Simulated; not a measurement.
# I6Mo2, r2SCAN: a self-consistent calculation at fixed positions

Program: an electronic-structure code (development build), plane waves with its own PAW datasets. The cell is a known structure type with other elements put in, at an estimated volume. It was generated, and needn't be a real material.

## Input

Lengths are in Å, energies in eV and positions fractional. Keys for the starting density, mixing and convergence are left out.

```yaml
crystal:
  lattice:
    - [3.72810739, 6.45726989, 0.0]
    - [-3.72810739, 6.45726989, 0.0]
    - [0.0, 0.0, 5.9587206]
  atoms:
    - { symbol: I, position: [0.833, 0.833, 0.25] }
    - { symbol: I, position: [0.167, 0.666, 0.75] }
    - { symbol: I, position: [0.334, 0.833, 0.25] }
    - { symbol: I, position: [0.167, 0.167, 0.75] }
    - { symbol: I, position: [0.833, 0.334, 0.25] }
    - { symbol: I, position: [0.666, 0.167, 0.75] }
    - { symbol: Mo, position: [0.3333, 0.3334, 0.25] }
    - { symbol: Mo, position: [0.6666, 0.6667, 0.75] }
kpoints:
  mp_grid: { grid: [3, 3, 3], shift: [0.0, 0.0, 0.0] }
magnetization:
  spin_polarized: false
scf:
  occupations: { method: gaussian, width: 0.0231 }
  lower_state_search: "off"
hamiltonian:
  pseudopotentials: { kind: paw }
  xc: r2scan
basis:
  ecutwfc: 500
```

## Result

- Free energy: -55090.9415 eV per cell, -6886.3677 eV per atom (its zero depends on the PAW datasets)
- Energy extrapolated to zero smearing: -55090.9396 eV per cell
- Valence electrons: 130
- k-points at the start of the run: 8
- Spin: not polarised

Electrons near each atom are the smooth valence density's integral over a sphere (radii in Å: I 1.40, Mo 1.40). The spheres may overlap, only waves up to 11 Å⁻¹ are summed, and the values aren't ionic charges.

| Atom | Electrons |
|---|---|
| I 1 | 14.95 |
| I 2 | 14.95 |
| I 3 | 14.95 |
| I 4 | 14.95 |
| I 5 | 14.95 |
| I 6 | 14.95 |
| Mo 7 | 11.86 |
| Mo 8 | 11.86 |

Long-wave Fourier components of the smooth valence density, as its integral over the cell times exp(-iG·r), in electrons:

| h k l | d, Å | Re | Im |
|---|---|---|---|
| 0 1 0 | 6.457 | 2.83 | 0.00 |
| 1 0 0 | 6.457 | 2.83 | 0.00 |
| 1 1 0 | 6.457 | 2.83 | 0.00 |
| 0 1 1 | 4.379 | 5.18 | 0.01 |
| 0 1 -1 | 4.379 | -5.18 | -0.01 |
| 1 0 1 | 4.379 | 5.18 | -0.01 |
| 1 0 -1 | 4.379 | -5.18 | 0.01 |
| 1 1 1 | 4.379 | -5.18 | 0.00 |
| 1 1 -1 | 4.379 | 5.18 | 0.00 |
| 1 -1 0 | 3.728 | -5.46 | 0.01 |
| 1 2 0 | 3.728 | -5.46 | -0.01 |
| 2 1 0 | 3.728 | -5.46 | 0.01 |
| 0 2 0 | 3.229 | -40.2 | 0.01 |
| 2 0 0 | 3.229 | -40.2 | -0.01 |

This state isn't known to be the ground state.
